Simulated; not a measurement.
# P4Ce2, PBE: a self-consistent calculation at fixed positions

Program: an electronic-structure code (development build), plane waves with its own PAW datasets. The cell is a known structure type with other elements put in, then strained and with its atoms displaced. It was generated, and needn't be a real material.

## Input

Lengths are in Å, energies in eV and positions fractional. Keys for the starting density, mixing and convergence are left out.

```yaml
crystal:
  lattice:
    - [3.99759, -0.005149, -0.037113]
    - [-0.005149, 4.014582, -0.058751]
    - [-0.074882, -0.118542, 8.058044]
  atoms:
    - { symbol: P, position: [0.004025, 0.001012, 0.004146] }
    - { symbol: P, position: [0.520667, 0.485147, 0.996999] }
    - { symbol: P, position: [0.509441, 0.985731, 0.617558] }
    - { symbol: P, position: [0.006518, 0.50946, 0.397047] }
    - { symbol: Ce, position: [0.501297, 0.001227, 0.255969] }
    - { symbol: Ce, position: [0.007994, 0.510504, 0.730261] }
kpoints:
  mp_grid: { grid: [5, 5, 3], shift: [0.5, 0.5, 0.0] }
magnetization:
  spin_polarized: false
scf:
  occupations: { method: fermi_dirac }
  lower_state_search: "off"
hamiltonian:
  pseudopotentials: { kind: paw }
  xc: pbe
basis:
  ecutwfc: 420
```

## Result

- Free energy: -16178.8769 eV per cell, -2696.4795 eV per atom (its zero depends on the PAW datasets)
- Energy extrapolated to zero smearing: -16178.7776 eV per cell
- Valence electrons: 44
- k-points at the start of the run: 38
- Spin: not polarised

Electrons near each atom are the smooth valence density's integral over a sphere (radii in Å: P 1.39, Ce 1.40). The spheres may overlap, only waves up to 11 Å⁻¹ are summed, and the values aren't ionic charges.

| Atom | Electrons |
|---|---|
| P 1 | 4.37 |
| P 2 | 4.36 |
| P 3 | 4.35 |
| P 4 | 4.37 |
| Ce 5 | 9.37 |
| Ce 6 | 9.40 |

Long-wave Fourier components of the smooth valence density, as its integral over the cell times exp(-iG·r), in electrons:

| h k l | d, Å | Re | Im |
|---|---|---|---|
| 0 0 1 | 8.054 | 0.28 | 0.21 |
| 0 0 2 | 4.027 | -6.67 | -1.33 |
| 0 1 0 | 4.013 | 0.01 | 0.56 |
| 1 0 0 | 3.997 | 0.03 | 0.06 |
| 0 1 -1 | 3.635 | 1.22 | 8.29 |
| 1 0 -1 | 3.607 | -0.84 | -8.29 |
| 1 0 1 | 3.554 | -0.49 | 8.64 |
| 0 1 1 | 3.551 | 0.19 | -9.15 |
| 0 1 -2 | 2.885 | -0.54 | 1.58 |
| 1 0 -2 | 2.864 | 0.33 | -1.33 |
| 1 -1 0 | 2.836 | -8.19 | -0.25 |
| 1 1 0 | 2.828 | -8.09 | 0.54 |
| 1 0 2 | 2.811 | 0.49 | 1.85 |
| 0 1 2 | 2.802 | -0.27 | -2.16 |

This state isn't known to be the ground state.
